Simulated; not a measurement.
# HfF2Rh3Fe3, r2SCAN +U: a self-consistent calculation at fixed positions

Program: an electronic-structure code (development build), plane waves with its own PAW datasets. The cell is a stack of two films. It was generated, and needn't be a real material.

## Input

Lengths are in Å, energies in eV and positions fractional. Keys for the starting density, mixing and convergence are left out.

```yaml
crystal:
  lattice:
    - [3.441058, -0.002567, -0.038638]
    - [0.97017, 3.23738, 0.025641]
    - [-0.130471, 0.133574, 11.557639]
  atoms:
    - { symbol: Hf, position: [0.434421, 0.579409, 0.162368] }
    - { symbol: F, position: [0.786687, 0.896159, 0.250333] }
    - { symbol: F, position: [0.104918, 0.22237, 0.079254] }
    - { symbol: Rh, position: [0.612407, 0.258249, 0.388577], spin: 1.0 }
    - { symbol: Rh, position: [0.61747, 0.247786, 0.606936], spin: 1.0 }
    - { symbol: Rh, position: [0.614202, 0.233842, 0.815679], spin: 1.0 }
    - { symbol: Fe, position: [0.122174, 0.736828, 0.499445], spin: 4.0 }
    - { symbol: Fe, position: [0.126794, 0.756776, 0.714821], spin: 4.0 }
    - { symbol: Fe, position: [0.138657, 0.736916, 0.923155], spin: 4.0 }
kpoints:
  mp_grid: { grid: [6, 6, 2], shift: [0.5, 0.0, 0.0] }
magnetization:
  spin_polarized: true
scf:
  occupations: { method: fermi_dirac }
  lower_state_search: full
hamiltonian:
  pseudopotentials: { kind: paw }
  xc: r2scan
  hubbard:
    projectors: all-electron-ortho-atomic
    sites:
      - { species: Fe, l: d, u_eff: 6.12 }
      - { species: Rh, l: d, u_eff: 3.3 }
basis:
  ecutwfc: 500
```

## Result

- Free energy: -50039.9176 eV per cell, -5559.9908 eV per atom (its zero depends on the PAW datasets)
- Energy extrapolated to zero smearing: -50039.8632 eV per cell
- Valence electrons: 139
- k-points at the start of the run: 36
- Spin: collinear
- Total spin moment of the cell: about 3.7 μB

Electrons near each atom are the smooth valence density's integral over a sphere (radii in Å: Hf 1.40, F 0.96, Rh 1.40, Fe 1.40). The spheres may overlap, only waves up to 11 Å⁻¹ are summed, and the values aren't ionic charges. The spin moments are the program's own, from other spheres that don't overlap.

| Atom | Electrons | Spin moment, μB |
|---|---|---|
| Hf 1 | 23.98 | -0.31 |
| F 2 | 6.82 | -0.03 |
| F 3 | 6.77 | -0.04 |
| Rh 4 | 16.52 | 0.54 |
| Rh 5 | 16.85 | 0.02 |
| Rh 6 | 16.77 | 0.35 |
| Fe 7 | 15.61 | -3.49 |
| Fe 8 | 15.83 | 3.46 |
| Fe 9 | 15.30 | 3.57 |

Long-wave Fourier components of the smooth valence density, as its integral over the cell times exp(-iG·r), in electrons:

| h k l | d, Å | Re | Im |
|---|---|---|---|
| 0 0 1 | 11.553 | -4.94 | 5.58 |
| 0 0 2 | 5.777 | -7.92 | -8.73 |
| 0 0 3 | 3.851 | -22.7 | -2.80 |
| 1 0 0 | 3.296 | -12.9 | -8.22 |
| 0 1 0 | 3.237 | -11.4 | 7.51 |
| 1 0 -1 | 3.193 | -1.66 | -28.0 |
| 1 0 1 | 3.146 | 4.29 | 1.42 |
| 0 1 1 | 3.136 | -5.13 | 18.9 |
| 0 1 -1 | 3.099 | -7.92 | -1.52 |
| 1 0 -2 | 2.898 | 25.3 | -17.9 |
| 0 0 4 | 2.888 | -12.9 | 16.1 |
| 0 1 2 | 2.852 | 6.62 | 12.0 |
| 1 0 2 | 2.829 | 5.23 | -4.15 |
| 0 1 -2 | 2.797 | -5.57 | -10.9 |

A later search on this cell and these settings reached a state 2.1 meV per atom lower, so the state above isn't the ground state.
